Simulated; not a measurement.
# Bi2Ag2Eu2, a composed functional: a self-consistent calculation at fixed positions

Program: an electronic-structure code (development build), plane waves with its own PAW datasets. The cell is strained, with displaced atoms. It was generated, and needn't be a real material.

## Input

Lengths are in Å, energies in eV and positions fractional. Keys for the starting density, mixing and convergence are left out.

```yaml
crystal:
  lattice:
    - [4.904834, -0.016897, -0.00456]
    - [-2.467051, 4.277853, 0.004096]
    - [-0.007611, 0.003499, 8.187564]
  atoms:
    - { symbol: Bi, position: [0.317586, 0.756318, 0.269188] }
    - { symbol: Bi, position: [0.742767, 0.355017, 0.74247] }
    - { symbol: Ag, position: [0.264318, 0.656674, 0.707572] }
    - { symbol: Ag, position: [0.631427, 0.35186, 0.292628] }
    - { symbol: Eu, position: [0.977286, 0.994004, 0.967004] }
    - { symbol: Eu, position: [0.979368, 0.035231, 0.456684] }
kpoints:
  mp_grid: { grid: [4, 4, 3], shift: [0.0, 0.5, 0.0] }
magnetization:
  spin_polarized: false
scf:
  occupations: { method: fermi_dirac }
  lower_state_search: "off"
hamiltonian:
  pseudopotentials: { kind: paw }
  xc: { exchange: rpbe, correlation: lda }
basis:
  ecutwfc: 420
```

## Result

- Free energy: -58011.5007 eV per cell, -9668.5834 eV per atom (its zero depends on the PAW datasets)
- Energy extrapolated to zero smearing: -58011.1435 eV per cell
- Valence electrons: 102
- k-points at the start of the run: 24
- Spin: not polarised

Electrons near each atom are the smooth valence density's integral over a sphere (radii in Å: Bi 1.40, Ag 1.40, Eu 1.40). The spheres may overlap, only waves up to 11 Å⁻¹ are summed, and the values aren't ionic charges.

| Atom | Electrons |
|---|---|
| Bi 1 | 13.12 |
| Bi 2 | 13.28 |
| Ag 3 | 18.39 |
| Ag 4 | 18.21 |
| Eu 5 | 14.75 |
| Eu 6 | 14.84 |

Long-wave Fourier components of the smooth valence density, as its integral over the cell times exp(-iG·r), in electrons:

| h k l | d, Å | Re | Im |
|---|---|---|---|
| 0 0 1 | 8.188 | -11.5 | -0.88 |
| 0 1 0 | 4.269 | 0.56 | 0.47 |
| 1 -1 0 | 4.266 | -9.09 | -2.89 |
| 1 0 0 | 4.240 | 7.76 | 0.33 |
| 0 0 2 | 4.094 | -25.1 | 12.8 |
| 0 1 1 | 3.787 | -1.02 | -4.53 |
| 1 -1 -1 | 3.786 | 17.6 | 5.95 |
| 0 1 -1 | 3.784 | 11.2 | 8.49 |
| 1 -1 1 | 3.780 | -5.82 | -8.73 |
| 1 0 -1 | 3.767 | -1.96 | -9.36 |
| 1 0 1 | 3.764 | 9.18 | 12.9 |
| 1 -1 -2 | 2.957 | 32.7 | -1.38 |
| 0 1 2 | 2.956 | 42.5 | 5.70 |
| 0 1 -2 | 2.954 | 24.6 | -12.2 |

A later search on this cell and these settings reached a state 1.0 meV per atom lower, so the state above isn't the ground state.
